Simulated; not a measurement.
# Y2Se2Na2, PBEsol: a self-consistent calculation at fixed positions

Program: an electronic-structure code (development build), plane waves with its own PAW datasets. The cell is a known structure type with other elements put in, at an estimated volume. It was generated, and needn't be a real material.

## Input

Lengths are in Å, energies in eV and positions fractional. Keys for the starting density, mixing and convergence are left out.

```yaml
crystal:
  lattice:
    - [4.667211, 0.0, 0.0]
    - [0.0, 4.667211, 0.0]
    - [0.0, 0.0, 7.563875]
  atoms:
    - { symbol: "Y", position: [0.25, 0.25, 0.65] }
    - { symbol: "Y", position: [0.75, 0.75, 0.35] }
    - { symbol: Se, position: [0.25, 0.25, 0.21] }
    - { symbol: Se, position: [0.75, 0.75, 0.79] }
    - { symbol: Na, position: [0.75, 0.25, 0.0] }
    - { symbol: Na, position: [0.25, 0.75, 0.0] }
kpoints:
  mp_grid: { grid: [4, 4, 3], shift: [0.5, 0.5, 0.0] }
magnetization:
  spin_polarized: false
scf:
  occupations: { method: gaussian, width: 0.09 }
  lower_state_search: "off"
hamiltonian:
  pseudopotentials: { kind: paw }
  xc: pbesol
basis:
  ecutwfc: 420
```

## Result

- Free energy: -21393.4180 eV per cell, -3565.5697 eV per atom (its zero depends on the PAW datasets)
- Energy extrapolated to zero smearing: -21393.4017 eV per cell
- Valence electrons: 72
- k-points at the start of the run: 6
- Spin: not polarised

Electrons near each atom are the smooth valence density's integral over a sphere (radii in Å: Y 1.40, Se 1.40, Na 1.40). The spheres may overlap, only waves up to 11 Å⁻¹ are summed, and the values aren't ionic charges.

| Atom | Electrons |
|---|---|
| Y 1 | 8.66 |
| Y 2 | 8.66 |
| Se 3 | 14.93 |
| Se 4 | 14.93 |
| Na 5 | 8.43 |
| Na 6 | 8.43 |

Long-wave Fourier components of the smooth valence density, as its integral over the cell times exp(-iG·r), in electrons:

| h k l | d, Å | Re | Im |
|---|---|---|---|
| 0 0 1 | 7.564 | 13.0 | 0.00 |
| 0 1 1 | 3.972 | -13.7 | 0.00 |
| 0 1 -1 | 3.972 | 13.7 | 0.00 |
| 1 0 1 | 3.972 | -13.7 | 0.00 |
| 1 0 -1 | 3.972 | 13.7 | 0.00 |
| 0 0 2 | 3.782 | -10.9 | 0.00 |
| 1 1 0 | 3.300 | -20.6 | 0.00 |
| 1 -1 0 | 3.300 | 20.6 | 0.00 |
| 1 1 1 | 3.025 | 13.9 | 0.00 |
| 1 1 -1 | 3.025 | 13.9 | 0.00 |
| 1 -1 1 | 3.025 | -13.9 | 0.00 |
| 1 -1 -1 | 3.025 | -13.9 | 0.00 |
| 0 1 2 | 2.938 | -20.1 | 0.00 |
| 0 1 -2 | 2.938 | 20.1 | 0.00 |

This state isn't known to be the ground state.
